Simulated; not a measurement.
# Sr2Ir4, PBE +U: a self-consistent calculation at fixed positions

Program: an electronic-structure code (development build), plane waves with its own PAW datasets. The cell matches entry 1523825 of the Crystallography Open Database, at 0.970 times its volume per atom.

## Input

Lengths are in Å, energies in eV and positions fractional. Keys for the starting density, mixing and convergence are left out.

```yaml
crystal:
  lattice:
    - [0.0, 3.88482671, 3.88482671]
    - [3.88482671, 0.0, 3.88482671]
    - [3.88482671, 3.88482671, 0.0]
  atoms:
    - { symbol: Sr, position: [0.0, 0.0, 0.0] }
    - { symbol: Sr, position: [0.25, 0.25, 0.25] }
    - { symbol: Ir, position: [0.625, 0.625, 0.625], spin: 1, spin_axis: [0.70711, 0.70711, 0.0] }
    - { symbol: Ir, position: [0.125, 0.625, 0.625], spin: -1, spin_axis: [0.70711, 0.70711, 0.0] }
    - { symbol: Ir, position: [0.625, 0.625, 0.125], spin: 1, spin_axis: [0.70711, 0.70711, 0.0] }
    - { symbol: Ir, position: [0.625, 0.125, 0.625], spin: -1, spin_axis: [0.70711, 0.70711, 0.0] }
kpoints:
  mp_grid: { grid: [4, 4, 4], shift: [0.0, 0.0, 0.0] }
magnetization:
  noncollinear: true
  spin_orbit: false
scf:
  occupations: { method: fermi_dirac }
hamiltonian:
  pseudopotentials: { kind: paw }
  xc: pbe
  hubbard:
    projectors: all-electron-ortho-atomic
    sites: [{ species: Ir, l: d, u_eff: 1.63 }]
basis:
  ecutwfc: 420
```

## Result

- Free energy: -54826.5922 eV per cell, -9137.7654 eV per atom (its zero depends on the PAW datasets)
- Energy extrapolated to zero smearing: -54826.5065 eV per cell
- Valence electrons: 88
- k-points at the start of the run: 18
- Spin: spinor wavefunctions, with every site's spin moment under 0.01 μB

Electrons near each atom are the smooth valence density's integral over a sphere (radii in Å: Sr 1.40, Ir 1.40). The spheres may overlap, only waves up to 11 Å⁻¹ are summed, and the values aren't ionic charges.

| Atom | Electrons |
|---|---|
| Sr 1 | 8.20 |
| Sr 2 | 8.20 |
| Ir 3 | 15.97 |
| Ir 4 | 15.97 |
| Ir 5 | 15.97 |
| Ir 6 | 15.97 |

Eigenvalues of the Hubbard occupation matrices (spin and orbital together):

- Ir 3 5d: 0.72 0.72 0.72 0.72 0.85 0.85 0.91 0.91 0.91 0.91
- Ir 4 5d: 0.72 0.72 0.72 0.72 0.85 0.85 0.91 0.91 0.91 0.91
- Ir 5 5d: 0.72 0.72 0.72 0.72 0.85 0.85 0.91 0.91 0.91 0.91
- Ir 6 5d: 0.72 0.72 0.72 0.72 0.85 0.85 0.91 0.91 0.91 0.91

Long-wave Fourier components of the smooth valence density, as its integral over the cell times exp(-iG·r), in electrons:

| h k l | d, Å | Re | Im |
|---|---|---|---|
| 0 0 1 | 4.486 | -12.0 | 12.0 |
| 0 1 0 | 4.486 | -12.0 | 12.0 |
| 1 0 0 | 4.486 | -12.0 | 12.0 |
| 1 1 1 | 4.486 | -12.0 | -12.0 |
| 1 1 2 | 2.747 | 8.05 | 0.00 |
| 1 -1 0 | 2.747 | 8.05 | 0.00 |
| 0 1 -1 | 2.747 | 8.05 | 0.00 |
| 1 0 -1 | 2.747 | 8.05 | 0.00 |
| 1 2 1 | 2.747 | 8.05 | 0.00 |
| 2 1 1 | 2.747 | 8.05 | 0.00 |
| 0 1 2 | 2.343 | 13.7 | 13.7 |
| 0 2 1 | 2.343 | 13.7 | 13.7 |
| 1 0 2 | 2.343 | 13.7 | 13.7 |
| 1 2 2 | 2.343 | 13.7 | -13.7 |

This state isn't known to be the ground state.
